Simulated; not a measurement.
# O4AsB, a composed functional: a self-consistent calculation at fixed positions

Program: an electronic-structure code (development build), plane waves with its own PAW datasets. The cell matches entry 1534965 of the Crystallography Open Database, at 1.038 times its volume per atom.

## Input

Lengths are in Å, energies in eV and positions fractional. Keys for the starting density, mixing and convergence are left out.

```yaml
crystal:
  lattice:
    - [-2.26115116, 2.26115116, 3.45007629]
    - [2.26115116, -2.26115116, 3.45007629]
    - [2.26115116, 2.26115116, -3.45007629]
  atoms:
    - { symbol: O, position: [0.40589, 0.29022, 0.43135] }
    - { symbol: O, position: [0.70978, 0.14113, 0.11567] }
    - { symbol: O, position: [0.85887, 0.97454, 0.56865] }
    - { symbol: O, position: [0.02546, 0.59411, 0.88433] }
    - { symbol: As, position: [0.0, 0.0, 0.0] }
    - { symbol: B, position: [0.75, 0.25, 0.5] }
kpoints:
  mp_grid: { grid: [5, 5, 6], shift: [0.5, 0.5, 0.5] }
magnetization:
  spin_polarized: false
scf:
  occupations: { method: gaussian, width: 0.0816 }
  lower_state_search: "off"
hamiltonian:
  pseudopotentials: { kind: paw }
  xc: { exchange: r2scan, correlation: pbe }
basis:
  ecutwfc: 500
```

## Result

- Free energy: -7295.8502 eV per cell, -1215.9750 eV per atom (its zero depends on the PAW datasets)
- Energy extrapolated to zero smearing: -7295.8502 eV per cell
- Valence electrons: 42
- k-points at the start of the run: 75
- Spin: not polarised

Electrons near each atom are the smooth valence density's integral over a sphere (radii in Å: O 0.95, As 1.40, B 1.15). The spheres may overlap, only waves up to 11 Å⁻¹ are summed, and the values aren't ionic charges.

| Atom | Electrons |
|---|---|
| O 1 | 5.94 |
| O 2 | 5.94 |
| O 3 | 5.94 |
| O 4 | 5.94 |
| As 5 | 16.60 |
| B 6 | 4.74 |

Long-wave Fourier components of the smooth valence density, as its integral over the cell times exp(-iG·r), in electrons:

| h k l | d, Å | Re | Im |
|---|---|---|---|
| 1 0 -1 | 3.782 | 13.6 | -6.64 |
| 0 1 0 | 3.782 | 13.6 | -6.64 |
| 0 1 -1 | 3.782 | 13.6 | 6.64 |
| 1 0 0 | 3.782 | 13.6 | 6.64 |
| 1 1 -1 | 3.450 | 7.43 | 0.00 |
| 1 -1 0 | 3.198 | 7.40 | 0.00 |
| 0 0 1 | 3.198 | 7.40 | 0.00 |
| 1 1 -2 | 2.345 | 9.00 | 12.3 |
| 2 0 -1 | 2.345 | 9.00 | -12.3 |
| 0 2 -1 | 2.345 | 9.00 | -12.3 |
| 1 1 0 | 2.345 | 9.00 | 12.3 |
| 1 -1 -1 | 2.261 | -0.99 | 0.00 |
| 1 -1 1 | 2.261 | -0.99 | 0.00 |
| 1 2 -2 | 2.050 | 5.28 | 2.26 |

This state isn't known to be the ground state.
